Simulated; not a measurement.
# P2Zr6, a composed functional: a self-consistent calculation at fixed positions

Program: an electronic-structure code (development build), plane waves with its own PAW datasets. The cell is a known structure type with other elements put in, at an estimated volume. It was generated, and needn't be a real material.

## Input

Lengths are in Å, energies in eV and positions fractional. Keys for the starting density, mixing and convergence are left out.

```yaml
crystal:
  lattice:
    - [5.499157, 0.0, 0.0]
    - [0.0, 5.499157, 0.0]
    - [0.0, 0.0, 5.499157]
  atoms:
    - { symbol: P, position: [0.0, 0.0, 0.0] }
    - { symbol: P, position: [0.5, 0.5, 0.5] }
    - { symbol: Zr, position: [0.25, 0.0, 0.5] }
    - { symbol: Zr, position: [0.5, 0.75, 0.0] }
    - { symbol: Zr, position: [0.75, 0.0, 0.5] }
    - { symbol: Zr, position: [0.5, 0.25, 0.0] }
    - { symbol: Zr, position: [0.0, 0.5, 0.75] }
    - { symbol: Zr, position: [0.0, 0.5, 0.25] }
kpoints:
  mp_grid: { grid: [4, 4, 4], shift: [0.5, 0.5, 0.5] }
magnetization:
  spin_polarized: false
scf:
  occupations: { method: fermi_dirac }
  lower_state_search: "off"
hamiltonian:
  pseudopotentials: { kind: paw }
  xc: { exchange: { rpbe: 0.35, slater: 0.65 }, correlation: pbesol }
basis:
  ecutwfc: 420
```

## Result

- Free energy: -26036.8563 eV per cell, -3254.6070 eV per atom (its zero depends on the PAW datasets)
- Energy extrapolated to zero smearing: -26036.6613 eV per cell
- Valence electrons: 82
- k-points at the start of the run: 4
- Spin: not polarised

Electrons near each atom are the smooth valence density's integral over a sphere (radii in Å: P 1.39, Zr 1.40). The spheres may overlap, only waves up to 11 Å⁻¹ are summed, and the values aren't ionic charges.

| Atom | Electrons |
|---|---|
| P 1 | 4.34 |
| P 2 | 4.34 |
| Zr 3 | 10.14 |
| Zr 4 | 10.14 |
| Zr 5 | 10.14 |
| Zr 6 | 10.14 |
| Zr 7 | 10.14 |
| Zr 8 | 10.14 |

Long-wave Fourier components of the smooth valence density, as its integral over the cell times exp(-iG·r), in electrons:

| h k l | d, Å | Re | Im |
|---|---|---|---|
| 0 1 1 | 3.889 | -10.0 | 0.00 |
| 0 1 -1 | 3.889 | -10.0 | 0.00 |
| 1 0 1 | 3.889 | -10.0 | 0.00 |
| 1 0 -1 | 3.889 | -10.0 | 0.00 |
| 1 1 0 | 3.889 | -10.0 | 0.00 |
| 1 -1 0 | 3.889 | -10.0 | 0.00 |
| 0 0 2 | 2.750 | 13.7 | 0.00 |
| 0 2 0 | 2.750 | 13.7 | 0.00 |
| 2 0 0 | 2.750 | 13.7 | 0.00 |
| 0 1 2 | 2.459 | 17.9 | 0.00 |
| 0 1 -2 | 2.459 | 17.9 | 0.00 |
| 0 2 1 | 2.459 | -17.9 | 0.00 |
| 0 2 -1 | 2.459 | -17.9 | 0.00 |
| 1 0 2 | 2.459 | -17.9 | 0.00 |

This state isn't known to be the ground state.
